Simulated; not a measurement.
# B2HfIr3, LDA: a self-consistent calculation at fixed positions

Program: an electronic-structure code (development build), plane waves with its own PAW datasets. The cell is a known structure type with other elements put in, then strained and with its atoms displaced. It was generated, and needn't be a real material.

## Input

Lengths are in Å, energies in eV and positions fractional. Keys for the starting density, mixing and convergence are left out.

```yaml
crystal:
  lattice:
    - [2.559271, 4.583707, -0.099034]
    - [2.565805, -4.587483, 0.049799]
    - [0.047477, 0.049062, -3.012155]
  atoms:
    - { symbol: B, position: [0.302287, 0.637914, 0.043649] }
    - { symbol: B, position: [0.653073, 0.338985, 0.973888] }
    - { symbol: Hf, position: [0.018573, 0.016325, 0.040305] }
    - { symbol: Ir, position: [0.4915, 0.003007, 0.507039] }
    - { symbol: Ir, position: [0.016841, 0.501983, 0.475643] }
    - { symbol: Ir, position: [0.530555, 0.524308, 0.509666] }
kpoints:
  mp_grid: { grid: [4, 4, 6], shift: [0.0, 0.5, 0.0] }
magnetization:
  spin_polarized: false
scf:
  occupations: { method: fermi_dirac, width: 0.0501 }
  lower_state_search: "off"
hamiltonian:
  pseudopotentials: { kind: paw }
  xc: lda
basis:
  ecutwfc: 420
```

## Result

- Free energy: -50768.5418 eV per cell, -8461.4236 eV per atom (its zero depends on the PAW datasets)
- Energy extrapolated to zero smearing: -50768.5319 eV per cell
- Valence electrons: 83
- k-points at the start of the run: 48
- Spin: not polarised

Electrons near each atom are the smooth valence density's integral over a sphere (radii in Å: B 1.15, Hf 1.40, Ir 1.40). The spheres may overlap, only waves up to 11 Å⁻¹ are summed, and the values aren't ionic charges.

| Atom | Electrons |
|---|---|
| B 1 | 3.91 |
| B 2 | 3.58 |
| Hf 3 | 24.05 |
| Ir 4 | 16.69 |
| Ir 5 | 16.98 |
| Ir 6 | 16.75 |

Long-wave Fourier components of the smooth valence density, as its integral over the cell times exp(-iG·r), in electrons:

| h k l | d, Å | Re | Im |
|---|---|---|---|
| 1 -1 0 | 4.584 | 6.24 | -0.68 |
| 0 1 0 | 4.477 | 5.65 | -0.43 |
| 1 0 0 | 4.468 | 6.24 | -2.34 |
| 0 0 1 | 3.010 | -10.3 | -5.04 |
| 1 -2 0 | 2.627 | 9.24 | -1.11 |
| 2 -1 0 | 2.622 | 9.35 | 3.29 |
| 1 1 0 | 2.562 | 8.21 | -4.97 |
| 1 -1 1 | 2.555 | 22.7 | -2.47 |
| 1 0 1 | 2.542 | 20.9 | -8.09 |
| 0 1 1 | 2.505 | 21.2 | -5.32 |
| 0 1 -1 | 2.491 | 21.2 | -0.23 |
| 1 -1 -1 | 2.479 | 20.9 | 2.17 |
| 1 0 -1 | 2.454 | 22.3 | 3.75 |
| 2 -2 0 | 2.292 | 34.3 | -1.47 |

This state isn't known to be the ground state.
